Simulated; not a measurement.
# O8Re2Bi2, PBE: a self-consistent calculation at fixed positions

Program: an electronic-structure code (development build), plane waves with its own PAW datasets. The cell is a slab in vacuum. It was generated, and needn't be a real material.

## Input

Lengths are in Å, energies in eV and positions fractional. Keys for the starting density, mixing and convergence are left out.

```yaml
crystal:
  lattice:
    - [5.634749, 0.0, 0.0]
    - [0.016077, -7.843222, 0.0]
    - [0.0, 0.0, 20.61069727]
  atoms:
    - { symbol: O, position: [0.523573, 0.55866, 0.49560727] }
    - { symbol: O, position: [0.020347, 0.284126, 0.57388196] }
    - { symbol: O, position: [0.497468, 0.274196, 0.56452178] }
    - { symbol: O, position: [0.987855, 0.566027, 0.49493002] }
    - { symbol: Re, position: [0.747646, 0.767306, 0.51819656] }
    - { symbol: Re, position: [0.23376, 0.080802, 0.54800476] }
    - { symbol: Bi, position: [0.723545, 0.340433, 0.47635822] }
    - { symbol: Bi, position: [0.259607, 0.50462, 0.57902239] }
    - { symbol: O, position: [0.731307, 0.819143, 0.42097761] }
    - { symbol: O, position: [0.276148, 0.167794, 0.4555775] }
    - { symbol: O, position: [0.994704, 0.904818, 0.52784759] }
    - { symbol: O, position: [0.516956, 0.906363, 0.52608087] }
kpoints:
  mp_grid: { grid: [3, 3, 1], shift: [0.5, 0.5, 0.0] }
magnetization:
  spin_polarized: false
scf:
  occupations: { method: fermi_dirac }
hamiltonian:
  pseudopotentials: { kind: paw }
  xc: pbe
basis:
  ecutwfc: 420
```

## Result

- Free energy: -51057.4810 eV per cell, -4254.7901 eV per atom (its zero depends on the PAW datasets)
- Energy extrapolated to zero smearing: -51057.3341 eV per cell
- Valence electrons: 108
- k-points at the start of the run: 5
- Spin: not polarised

Electrons near each atom are the smooth valence density's integral over a sphere (radii in Å: O 0.95, Re 1.40, Bi 1.40). The spheres may overlap, only waves up to 11 Å⁻¹ are summed, and the values aren't ionic charges.

| Atom | Electrons |
|---|---|
| O 1 | 5.67 |
| O 2 | 5.59 |
| O 3 | 5.60 |
| O 4 | 5.57 |
| Re 5 | 14.63 |
| Re 6 | 13.57 |
| Bi 7 | 12.63 |
| Bi 8 | 12.68 |
| O 9 | 5.37 |
| O 10 | 5.42 |
| O 11 | 5.79 |
| O 12 | 5.81 |

Long-wave Fourier components of the smooth valence density, as its integral over the cell times exp(-iG·r), in electrons:

| h k l | d, Å | Re | Im |
|---|---|---|---|
| 0 0 1 | 20.611 | -102 | 12.9 |
| 0 0 2 | 10.305 | 84.8 | -22.6 |
| 0 1 0 | 7.843 | -4.97 | -4.28 |
| 0 1 1 | 7.330 | 7.93 | 0.85 |
| 0 1 -1 | 7.330 | 0.34 | 5.95 |
| 0 0 3 | 6.870 | -61.5 | 27.3 |
| 0 1 2 | 6.241 | -8.04 | 2.39 |
| 0 1 -2 | 6.241 | 3.94 | -4.28 |
| 1 0 0 | 5.635 | -3.15 | 1.00 |
| 1 0 1 | 5.435 | 13.8 | -1.22 |
| 1 0 -1 | 5.435 | -7.60 | -3.47 |
| 0 1 3 | 5.168 | 5.32 | -3.99 |
| 0 1 -3 | 5.168 | -5.77 | -1.24 |
| 0 0 4 | 5.153 | 37.2 | -26.6 |

This state isn't known to be the ground state.
